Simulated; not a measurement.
# Au4Mg4Ba2, r2SCAN with spin-orbit coupling: a self-consistent calculation at fixed positions

Program: an electronic-structure code (development build), plane waves with its own PAW datasets. The cell is a known structure type with other elements put in, at an estimated volume. It was generated, and needn't be a real material.

## Input

Lengths are in Å, energies in eV and positions fractional. Keys for the starting density, mixing and convergence are left out.

```yaml
crystal:
  lattice:
    - [4.627733, 0.0, 0.0]
    - [0.0, 4.627733, 0.0]
    - [0.0, 0.0, 11.208369]
  atoms:
    - { symbol: Au, position: [0.0, 0.5, 0.867] }
    - { symbol: Au, position: [0.5, 0.0, 0.133] }
    - { symbol: Mg, position: [0.0, 0.0, 0.0] }
    - { symbol: Mg, position: [0.5, 0.5, 0.0] }
    - { symbol: Mg, position: [0.0, 0.5, 0.631] }
    - { symbol: Mg, position: [0.5, 0.0, 0.369] }
    - { symbol: Ba, position: [0.0, 0.5, 0.253] }
    - { symbol: Ba, position: [0.5, 0.0, 0.747] }
    - { symbol: Au, position: [0.0, 0.0, 0.5] }
    - { symbol: Au, position: [0.5, 0.5, 0.5] }
kpoints:
  mp_grid: { grid: [4, 4, 2], shift: [0.5, 0.5, 0.5] }
magnetization:
  noncollinear: true
  spin_orbit: true
scf:
  occupations: { method: cold, width: 0.0324 }
hamiltonian:
  pseudopotentials: { kind: paw_fr }
  xc: r2scan
basis:
  ecutwfc: 500
```

## Result

- Free energy: -72167.3718 eV per cell, -7216.7372 eV per atom (its zero depends on the PAW datasets)
- Energy extrapolated to zero smearing: -72167.3710 eV per cell
- Valence electrons: 136
- k-points at the start of the run: 3
- Spin: spinor wavefunctions, with every site's spin moment under 0.01 μB

Electrons near each atom are the smooth valence density's integral over a sphere (radii in Å: Au 1.40, Mg 1.40, Ba 1.40). The spheres may overlap, only waves up to 11 Å⁻¹ are summed, and the values aren't ionic charges.

| Atom | Electrons |
|---|---|
| Au 1 | 17.97 |
| Au 2 | 17.97 |
| Mg 3 | 9.03 |
| Mg 4 | 9.03 |
| Mg 5 | 9.10 |
| Mg 6 | 9.10 |
| Ba 7 | 7.37 |
| Ba 8 | 7.37 |
| Au 9 | 17.88 |
| Au 10 | 17.88 |

Long-wave Fourier components of the smooth valence density, as its integral over the cell times exp(-iG·r), in electrons:

| h k l | d, Å | Re | Im |
|---|---|---|---|
| 0 0 1 | 11.208 | -6.24 | 0.00 |
| 0 0 2 | 5.604 | 31.9 | 0.00 |
| 0 1 1 | 4.277 | 0.00 | -22.9 |
| 0 1 -1 | 4.277 | 0.00 | 22.9 |
| 1 0 1 | 4.277 | 0.00 | 22.9 |
| 1 0 -1 | 4.277 | 0.00 | -22.9 |
| 0 0 3 | 3.736 | -21.8 | 0.00 |
| 0 1 2 | 3.568 | 0.00 | -11.9 |
| 0 1 -2 | 3.568 | 0.00 | 11.9 |
| 1 0 2 | 3.568 | 0.00 | 11.9 |
| 1 0 -2 | 3.568 | 0.00 | -11.9 |
| 1 1 0 | 3.272 | -7.89 | 0.00 |
| 1 -1 0 | 3.272 | -7.89 | 0.00 |
| 1 1 1 | 3.141 | -16.3 | 0.00 |

This state isn't known to be the ground state.
